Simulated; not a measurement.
# LaO3Al, a composed functional: a self-consistent calculation at fixed positions

Program: an electronic-structure code (development build), plane waves with its own PAW datasets. The cell matches entry 8103607 of the Crystallography Open Database, at 1.036 times its volume per atom.

## Input

Lengths are in Å, energies in eV and positions fractional. Keys for the starting density, mixing and convergence are left out.

```yaml
crystal:
  lattice:
    - [3.86059076, 0.0, 0.0]
    - [0.0, 3.86059076, 0.0]
    - [0.0, 0.0, 3.86059076]
  atoms:
    - { symbol: La, position: [0.5, 0.5, 0.5] }
    - { symbol: O, position: [0.5, 0.0, 0.0] }
    - { symbol: O, position: [0.0, 0.5, 0.0] }
    - { symbol: O, position: [0.0, 0.0, 0.5] }
    - { symbol: Al, position: [0.0, 0.0, 0.0] }
kpoints:
  mp_grid: { grid: [5, 5, 5], shift: [0.5, 0.5, 0.5] }
magnetization:
  spin_polarized: false
scf:
  occupations: { method: gaussian, width: 0.0482 }
  lower_state_search: "off"
hamiltonian:
  pseudopotentials: { kind: paw }
  xc: { exchange: { rpw86: 0.59, slater: 0.41 }, correlation: pbe }
basis:
  ecutwfc: 420
```

## Result

- Free energy: -8411.1264 eV per cell, -1682.2253 eV per atom (its zero depends on the PAW datasets)
- Energy extrapolated to zero smearing: -8411.1264 eV per cell
- Valence electrons: 32
- k-points at the start of the run: 10
- Spin: not polarised

Electrons near each atom are the smooth valence density's integral over a sphere (radii in Å: La 1.40, O 0.95, Al 1.40). The spheres may overlap, only waves up to 11 Å⁻¹ are summed, and the values aren't ionic charges.

| Atom | Electrons |
|---|---|
| La 1 | 8.11 |
| O 2 | 5.74 |
| O 3 | 5.74 |
| O 4 | 5.74 |
| Al 5 | 3.65 |

Long-wave Fourier components of the smooth valence density, as its integral over the cell times exp(-iG·r), in electrons:

| h k l | d, Å | Re | Im |
|---|---|---|---|
| 0 0 1 | 3.861 | 0.45 | 0.00 |
| 0 1 0 | 3.861 | 0.45 | 0.00 |
| 1 0 0 | 3.861 | 0.45 | 0.00 |
| 0 1 1 | 2.730 | -0.61 | 0.00 |
| 0 1 -1 | 2.730 | -0.61 | 0.00 |
| 1 0 1 | 2.730 | -0.61 | 0.00 |
| 1 0 -1 | 2.730 | -0.61 | 0.00 |
| 1 1 0 | 2.730 | -0.61 | 0.00 |
| 1 -1 0 | 2.730 | -0.61 | 0.00 |
| 1 1 1 | 2.229 | -12.6 | 0.00 |
| 1 1 -1 | 2.229 | -12.6 | 0.00 |
| 1 -1 1 | 2.229 | -12.6 | 0.00 |
| 1 -1 -1 | 2.229 | -12.6 | 0.00 |
| 0 0 2 | 1.930 | 9.72 | 0.00 |

This state isn't known to be the ground state.
